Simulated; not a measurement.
# Sr2F2Bi2S4, PBE: a self-consistent calculation at fixed positions

Program: an electronic-structure code (development build), plane waves with its own PAW datasets. The cell is strained, with displaced atoms. It was generated, and needn't be a real material.

## Input

Lengths are in Å, energies in eV and positions fractional. Keys for the starting density, mixing and convergence are left out.

```yaml
crystal:
  lattice:
    - [4.22373, -0.03778, 0.021177]
    - [-0.03778, 4.146178, -0.008771]
    - [0.071719, -0.029703, 13.488052]
  atoms:
    - { symbol: Sr, position: [0.264727, 0.231907, 0.107408] }
    - { symbol: Sr, position: [0.766633, 0.728085, 0.900058] }
    - { symbol: F, position: [0.739389, 0.230769, 0.000326] }
    - { symbol: F, position: [0.251827, 0.742112, 0.99917] }
    - { symbol: Bi, position: [0.236189, 0.291943, 0.631811] }
    - { symbol: Bi, position: [0.755901, 0.747717, 0.365398] }
    - { symbol: S, position: [0.259871, 0.238973, 0.383967] }
    - { symbol: S, position: [0.728823, 0.771114, 0.624508] }
    - { symbol: S, position: [0.256342, 0.289147, 0.812239] }
    - { symbol: S, position: [0.742679, 0.731975, 0.190105] }
kpoints:
  mp_grid: { grid: [4, 4, 2], shift: [0.0, 0.5, 0.5] }
magnetization:
  spin_polarized: false
scf:
  occupations: { method: fermi_dirac }
  lower_state_search: "off"
hamiltonian:
  pseudopotentials: { kind: paw }
  xc: pbe
basis:
  ecutwfc: 420
```

## Result

- Free energy: -37118.5346 eV per cell, -3711.8535 eV per atom (its zero depends on the PAW datasets)
- Energy extrapolated to zero smearing: -37118.5339 eV per cell
- Valence electrons: 88
- k-points at the start of the run: 16
- Spin: not polarised

Electrons near each atom are the smooth valence density's integral over a sphere (radii in Å: Sr 1.40, F 0.96, Bi 1.40, S 1.32). The spheres may overlap, only waves up to 11 Å⁻¹ are summed, and the values aren't ionic charges.

| Atom | Electrons |
|---|---|
| Sr 1 | 8.00 |
| Sr 2 | 8.03 |
| F 3 | 6.72 |
| F 4 | 6.72 |
| Bi 5 | 12.65 |
| Bi 6 | 12.68 |
| S 7 | 5.18 |
| S 8 | 5.18 |
| S 9 | 5.37 |
| S 10 | 5.42 |

Long-wave Fourier components of the smooth valence density, as the integral over the cell of the density times exp(-iG·r), in electrons:

| h k l | d, Å | Re | Im |
|---|---|---|---|
| 0 0 1 | 13.487 | 5.62 | -0.27 |
| 0 0 2 | 6.744 | 8.29 | -0.10 |
| 0 0 3 | 4.496 | 22.6 | 0.63 |
| 1 0 0 | 4.223 | -0.28 | -0.01 |
| 0 1 0 | 4.146 | -3.16 | 0.45 |
| 1 0 1 | 4.042 | 8.67 | 1.29 |
| 1 0 -1 | 4.018 | -10.3 | -0.56 |
| 0 1 -1 | 3.967 | -7.88 | 3.26 |
| 0 1 1 | 3.958 | 10.0 | -2.79 |
| 1 0 2 | 3.596 | -17.7 | 0.62 |
| 1 0 -2 | 3.563 | 16.9 | -1.11 |
| 0 1 -2 | 3.538 | 18.6 | -0.64 |
| 0 1 2 | 3.525 | -15.6 | 0.07 |
| 0 0 4 | 3.372 | -20.2 | 0.94 |

This state isn't known to be the ground state.
